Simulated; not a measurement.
# O6CoReSr2, PBE: a self-consistent calculation at fixed positions

Program: an electronic-structure code (development build), plane waves with its own PAW datasets. The cell is strained, with displaced atoms. It was generated, and needn't be a real material.

## Input

Lengths are in Å, energies in eV and positions fractional. Keys for the starting density, mixing and convergence are left out.

```yaml
crystal:
  lattice:
    - [-0.103468, 5.619699, -0.197092]
    - [5.549258, -0.103468, 0.022613]
    - [2.706734, 2.898972, -3.996919]
  atoms:
    - { symbol: O, position: [0.239557, 0.311036, 0.988118] }
    - { symbol: O, position: [0.296672, 0.772172, 0.005366] }
    - { symbol: O, position: [0.75718, 0.683225, 0.020212] }
    - { symbol: O, position: [0.705943, 0.23432, 0.995466] }
    - { symbol: Co, position: [0.001172, 0.998087, 0.004059] }
    - { symbol: Re, position: [0.491846, 0.501479, 0.000233] }
    - { symbol: Sr, position: [0.751241, 0.238568, 0.498721] }
    - { symbol: Sr, position: [0.253857, 0.746426, 0.489535] }
    - { symbol: O, position: [0.258344, 0.250162, 0.489904] }
    - { symbol: O, position: [0.747256, 0.737571, 0.508311] }
kpoints:
  mp_grid: { grid: [4, 4, 5], shift: [0.0, 0.0, 0.0] }
magnetization:
  spin_polarized: false
scf:
  occupations: { method: fermi_dirac }
  lower_state_search: "off"
hamiltonian:
  pseudopotentials: { kind: paw }
  xc: pbe
basis:
  ecutwfc: 420
```

## Result

- Free energy: -26491.7586 eV per cell, -2649.1759 eV per atom (its zero depends on the PAW datasets)
- Energy extrapolated to zero smearing: -26491.6495 eV per cell
- Valence electrons: 88
- k-points at the start of the run: 42
- Spin: not polarised

Electrons near each atom are the smooth valence density's integral over a sphere (radii in Å: O 0.95, Co 1.39, Re 1.40, Sr 1.40). The spheres may overlap, only waves up to 11 Å⁻¹ are summed, and the values aren't ionic charges.

| Atom | Electrons |
|---|---|
| O 1 | 5.83 |
| O 2 | 5.76 |
| O 3 | 5.77 |
| O 4 | 5.72 |
| Co 5 | 16.78 |
| Re 6 | 15.14 |
| Sr 7 | 8.08 |
| Sr 8 | 8.06 |
| O 9 | 5.74 |
| O 10 | 5.74 |

Long-wave Fourier components of the smooth valence density, as its integral over the cell times exp(-iG·r), in electrons:

| h k l | d, Å | Re | Im |
|---|---|---|---|
| 1 0 1 | 4.714 | 1.31 | -0.97 |
| 0 1 0 | 4.534 | 0.64 | 0.17 |
| 0 1 1 | 4.508 | 1.96 | -0.09 |
| 1 0 0 | 4.408 | 0.82 | -0.57 |
| 1 -1 0 | 4.017 | 21.2 | 0.34 |
| 0 0 1 | 3.902 | 22.1 | -1.17 |
| 1 1 1 | 3.873 | 21.5 | -0.74 |
| 1 -1 1 | 2.880 | 18.8 | -0.23 |
| 1 1 2 | 2.812 | 18.6 | 0.30 |
| 2 0 1 | 2.803 | 21.1 | 0.24 |
| 0 2 1 | 2.773 | 21.5 | 1.93 |
| 1 -1 -1 | 2.725 | 18.4 | 0.25 |
| 1 1 0 | 2.689 | 18.5 | -0.01 |
| 2 -1 1 | 2.464 | 13.0 | -1.41 |

This state isn't known to be the ground state.
